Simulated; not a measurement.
# NdAs2Rb, PBEsol with spin-orbit coupling: a self-consistent calculation at fixed positions

Program: an electronic-structure code (development build), plane waves with its own PAW datasets. The cell is a known structure type with other elements put in, at an estimated volume. It was generated, and needn't be a real material.

## Input

Lengths are in Å, energies in eV and positions fractional. Keys for the starting density, mixing and convergence are left out.

```yaml
crystal:
  lattice:
    - [4.07025, 0.0, 0.0]
    - [-2.035125, 3.524942, 0.0]
    - [0.0, -2.349958, 7.68421]
  atoms:
    - { symbol: Nd, position: [0.5, 0.0, 0.5], spin: 3, spin_axis: [0.0, -0.29245, 0.95628] }
    - { symbol: As, position: [0.2311, 0.4622, 0.6933] }
    - { symbol: As, position: [0.7689, 0.5378, 0.3067] }
    - { symbol: Rb, position: [0.0, 0.0, 0.0] }
kpoints:
  mp_grid: { grid: [5, 5, 3], shift: [0.0, 0.5, 0.0] }
magnetization:
  noncollinear: true
  spin_orbit: true
scf:
  occupations: { method: fermi_dirac, width: 0.0385 }
hamiltonian:
  pseudopotentials: { kind: paw_fr }
  xc: pbesol
basis:
  ecutwfc: 420
```

## Result

- Free energy: -20088.4997 eV per cell, -5022.1249 eV per atom (its zero depends on the PAW datasets)
- Energy extrapolated to zero smearing: -20088.4853 eV per cell
- Valence electrons: 53
- k-points at the start of the run: 24
- Spin: spinor wavefunctions
- Total spin moment of the cell: about (0.0, -1.0, 2.2) μB

Electrons near each atom are the smooth valence density's integral over a sphere (radii in Å: Nd 1.40, As 1.40, Rb 1.40). The spheres may overlap, only waves up to 11 Å⁻¹ are summed, and the values aren't ionic charges. The spin moments are the program's own, under a smooth weight round each atom that overlaps its neighbours', so an atom can show some of a neighbour's spin and they needn't add up to the total.

| Atom | Electrons | Spin moment (x, y, z), μB |
|---|---|---|
| Nd 1 | 11.71 | 0.00, -1.06, 2.29 |
| As 2 | 14.12 | 0.00, 0.03, -0.05 |
| As 3 | 14.12 | 0.00, 0.03, -0.05 |
| Rb 4 | 7.51 | 0.00, 0.01, -0.01 |

Long-wave Fourier components of the smooth valence density, as its integral over the cell times exp(-iG·r), in electrons:

| h k l | d, Å | Re | Im |
|---|---|---|---|
| 0 0 1 | 7.684 | -14.3 | 0.00 |
| 0 0 2 | 3.842 | -3.75 | 0.00 |
| 0 1 -1 | 3.484 | -0.12 | 0.00 |
| 1 0 0 | 3.484 | -0.11 | 0.00 |
| 1 -1 0 | 3.484 | -0.11 | 0.00 |
| 0 1 0 | 3.371 | -8.81 | 0.00 |
| 1 0 -1 | 3.371 | -8.81 | 0.00 |
| 1 -1 1 | 3.371 | -8.81 | 0.00 |
| 0 1 -2 | 3.007 | 28.7 | 0.00 |
| 1 0 1 | 3.007 | 28.7 | 0.00 |
| 1 -1 -1 | 3.007 | 28.7 | 0.00 |
| 0 1 1 | 2.800 | 8.60 | 0.00 |
| 1 0 -2 | 2.800 | 8.60 | 0.00 |
| 1 -1 2 | 2.800 | 8.60 | 0.00 |

This state isn't known to be the ground state. An open f shell has many self-consistent states, and a run often ends in a higher one.
